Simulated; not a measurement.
# Si2F7, PBE: a self-consistent calculation at fixed positions

Program: an electronic-structure code (development build), plane waves with its own PAW datasets. The cell is a crystal's, with a point defect. It was generated, and needn't be a real material.

## Input

Lengths are in Å, energies in eV and positions fractional. Keys for the starting density, mixing and convergence are left out.

```yaml
crystal:
  lattice:
    - [-0.194582, 5.305795, 5.168825]
    - [2.883448, -2.87068, 2.704904]
    - [2.613286, 2.638308, -2.667114]
  atoms:
    - { symbol: Si, position: [0.999406, 0.997961, 0.003707] }
    - { symbol: Si, position: [0.484914, 0.510738, 0.526069] }
    - { symbol: F, position: [0.652665, 0.663762, 0.645478] }
    - { symbol: F, position: [0.300728, 0.635243, 0.700895] }
    - { symbol: F, position: [0.838259, 0.153809, 0.198648] }
    - { symbol: F, position: [0.999754, 0.047315, 0.633927] }
    - { symbol: F, position: [0.503327, 0.507054, 0.159365] }
    - { symbol: F, position: [0.005848, 0.701293, 0.057776] }
    - { symbol: F, position: [0.493755, 0.156573, 0.500592] }
kpoints:
  mp_grid: { grid: [3, 4, 4], shift: [0.5, 0.0, 0.0] }
magnetization:
  spin_polarized: true
scf:
  occupations: { method: gaussian, width: 0.0583 }
hamiltonian:
  pseudopotentials: { kind: paw }
  xc: pbe
total_charge: -1
basis:
  ecutwfc: 420
```

## Result

- Free energy: -6931.4874 eV per cell, -770.1653 eV per atom (its zero depends on the PAW datasets)
- Energy extrapolated to zero smearing: -6931.4869 eV per cell
- Valence electrons: 58
- k-points at the start of the run: 26
- Spin: collinear, with every site's spin moment under 0.01 μB

Electrons near each atom are the smooth valence density's integral over a sphere (radii in Å: Si 1.40, F 0.96). The spheres may overlap, only waves up to 11 Å⁻¹ are summed, and the values aren't ionic charges.

| Atom | Electrons |
|---|---|
| Si 1 | 6.46 |
| Si 2 | 8.06 |
| F 3 | 6.92 |
| F 4 | 6.76 |
| F 5 | 6.83 |
| F 6 | 6.72 |
| F 7 | 6.76 |
| F 8 | 6.83 |
| F 9 | 6.74 |

Long-wave Fourier components of the smooth valence density, as its integral over the cell times exp(-iG·r), in electrons:

| h k l | d, Å | Re | Im |
|---|---|---|---|
| 1 0 0 | 7.398 | -2.05 | 4.01 |
| 0 1 0 | 4.614 | -2.15 | 3.97 |
| 0 0 1 | 4.323 | -4.62 | 2.17 |
| 1 -1 0 | 4.017 | 10.7 | 2.46 |
| 0 1 -1 | 3.839 | 4.66 | 5.22 |
| 1 1 0 | 3.820 | 18.8 | 5.47 |
| 1 0 -1 | 3.776 | 4.64 | 0.84 |
| 2 0 0 | 3.699 | 17.1 | 3.06 |
| 1 0 1 | 3.690 | 17.2 | -0.06 |
| 1 -1 1 | 3.440 | -5.72 | 2.44 |
| 1 1 -1 | 3.376 | -2.09 | 6.11 |
| 2 -1 0 | 2.968 | -3.01 | 7.00 |
| 2 0 -1 | 2.848 | -4.37 | 7.88 |
| 2 1 0 | 2.810 | 9.82 | 0.11 |

This state isn't known to be the ground state.
